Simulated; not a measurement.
# Al, PBE: a self-consistent calculation at fixed positions

Program: an electronic-structure code (development build), plane waves with its own PAW datasets. The system is an isolated atom, molecule or cluster in a periodic box.

## Input

Lengths are in Å, energies in eV and positions fractional. Keys for the starting density, mixing and convergence are left out.

```yaml
crystal:
  lattice:
    - [7.327954, 0.0, 0.0]
    - [0.0, 8.990682, 0.0]
    - [0.0, 0.0, 7.526171]
  atoms:
    - { symbol: Al, position: [0.660057, 0.49134, 0.12441] }
kpoints:
  mp_grid: { grid: [1, 1, 1], shift: [0.0, 0.0, 0.0] }
magnetization:
  spin_polarized: false
scf:
  occupations: { method: fermi_dirac }
  lower_state_search: "off"
hamiltonian:
  pseudopotentials: { kind: paw }
  xc: pbe
basis:
  ecutwfc: 420
```

## Result

- Free energy: -533.9950 eV per cell, -533.9950 eV per atom (its zero depends on the PAW datasets)
- Energy extrapolated to zero smearing: -533.8629 eV per cell
- Valence electrons: 3
- k-points at the start of the run: 1
- Spin: not polarised

Electrons near each atom are the smooth valence density's integral over a sphere (radii in Å: Al 1.40). The spheres may overlap, only waves up to 11 Å⁻¹ are summed, and the values aren't ionic charges.

| Atom | Electrons |
|---|---|
| Al 1 | 1.54 |

Long-wave Fourier components of the smooth valence density, as its integral over the cell times exp(-iG·r), in electrons:

| h k l | d, Å | Re | Im |
|---|---|---|---|
| 0 1 0 | 8.991 | -2.37 | -0.13 |
| 0 0 1 | 7.526 | 1.58 | -1.57 |
| 1 0 0 | 7.328 | -1.18 | 1.87 |
| 0 1 1 | 5.771 | -1.33 | 1.19 |
| 0 1 -1 | 5.771 | -1.20 | -1.33 |
| 1 1 0 | 5.680 | 1.03 | -1.44 |
| 1 -1 0 | 5.680 | 0.86 | -1.54 |
| 1 0 1 | 5.250 | 0.36 | 1.62 |
| 1 0 -1 | 5.250 | -1.62 | 0.37 |
| 1 1 1 | 4.534 | -0.22 | -1.32 |
| 1 1 -1 | 4.534 | 1.32 | -0.23 |
| 1 -1 1 | 4.534 | -0.36 | -1.29 |
| 1 -1 -1 | 4.534 | 1.29 | -0.37 |
| 0 2 0 | 4.495 | 1.21 | 0.13 |

This state isn't known to be the ground state.
